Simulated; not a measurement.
# ZnWO6Sr2, a composed functional +U: a self-consistent calculation at fixed positions

Program: an electronic-structure code (development build), plane waves with its own PAW datasets. The cell matches entry 1541623 of the Crystallography Open Database, at 0.992 times its volume per atom.

## Input

Lengths are in Å, energies in eV and positions fractional. Keys for the starting density, mixing and convergence are left out.

```yaml
crystal:
  lattice:
    - [0.0, 3.96714315, 3.96714315]
    - [3.96714315, 0.0, 3.96714315]
    - [3.96714315, 3.96714315, 0.0]
  atoms:
    - { symbol: Zn, position: [0.5, 0.5, 0.5] }
    - { symbol: W, position: [0.0, 0.0, 0.0] }
    - { symbol: O, position: [0.725, 0.275, 0.275] }
    - { symbol: O, position: [0.275, 0.725, 0.275] }
    - { symbol: O, position: [0.275, 0.725, 0.725] }
    - { symbol: O, position: [0.725, 0.275, 0.725] }
    - { symbol: O, position: [0.275, 0.275, 0.725] }
    - { symbol: O, position: [0.725, 0.725, 0.275] }
    - { symbol: Sr, position: [0.25, 0.25, 0.25] }
    - { symbol: Sr, position: [0.75, 0.75, 0.75] }
kpoints:
  mp_grid: { grid: [4, 4, 4], shift: [0.0, 0.0, 0.0] }
magnetization:
  spin_polarized: false
scf:
  occupations: { method: gaussian, width: 0.0298 }
  lower_state_search: "off"
hamiltonian:
  pseudopotentials: { kind: paw }
  xc: { exchange: { pbe: 0.75, rpw86: 0.25 }, correlation: lyp }
  hubbard:
    projectors: all-electron-ortho-atomic
    sites: [{ species: W, l: d, u_eff: 0.63 }, { species: O, l: p, u_eff: 2.7 }]
basis:
  ecutwfc: 420
```

## Result

- Free energy: -24236.1087 eV per cell, -2423.6109 eV per atom (its zero depends on the PAW datasets)
- Energy extrapolated to zero smearing: -24236.1064 eV per cell
- Valence electrons: 82
- k-points at the start of the run: 8
- Spin: not polarised

Electrons near each atom are the smooth valence density's integral over a sphere (radii in Å: Zn 1.40, W 1.40, O 0.95, Sr 1.40). The spheres may overlap, only waves up to 11 Å⁻¹ are summed, and the values aren't ionic charges.

| Atom | Electrons |
|---|---|
| Zn 1 | 14.39 |
| W 2 | 11.95 |
| O 3 | 5.73 |
| O 4 | 5.73 |
| O 5 | 5.73 |
| O 6 | 5.73 |
| O 7 | 5.73 |
| O 8 | 5.73 |
| Sr 9 | 8.02 |
| Sr 10 | 8.02 |

Eigenvalues of the Hubbard occupation matrices (for one spin):

- W 2 5d: 0.36 0.36 0.36 0.42 0.42
- O 3 2p: 0.82 0.88 0.88
- O 4 2p: 0.82 0.88 0.88
- O 5 2p: 0.82 0.88 0.88
- O 6 2p: 0.82 0.88 0.88
- O 7 2p: 0.82 0.88 0.88
- O 8 2p: 0.82 0.88 0.88

Long-wave Fourier components of the smooth valence density, as its integral over the cell times exp(-iG·r), in electrons:

| h k l | d, Å | Re | Im |
|---|---|---|---|
| 1 1 1 | 4.581 | -5.05 | 0.00 |
| 0 0 1 | 4.581 | -5.05 | 0.00 |
| 0 1 0 | 4.581 | -5.05 | 0.00 |
| 1 0 0 | 4.581 | -5.05 | 0.00 |
| 0 1 1 | 3.967 | 17.2 | 0.00 |
| 1 0 1 | 3.967 | 17.2 | 0.00 |
| 1 1 0 | 3.967 | 17.2 | 0.00 |
| 0 1 -1 | 2.805 | 15.2 | 0.00 |
| 1 0 -1 | 2.805 | 15.2 | 0.00 |
| 1 1 2 | 2.805 | 15.2 | 0.00 |
| 1 2 1 | 2.805 | 15.2 | 0.00 |
| 1 -1 0 | 2.805 | 15.2 | 0.00 |
| 2 1 1 | 2.805 | 15.2 | 0.00 |
| 0 1 2 | 2.392 | -0.96 | 0.00 |

This state isn't known to be the ground state.
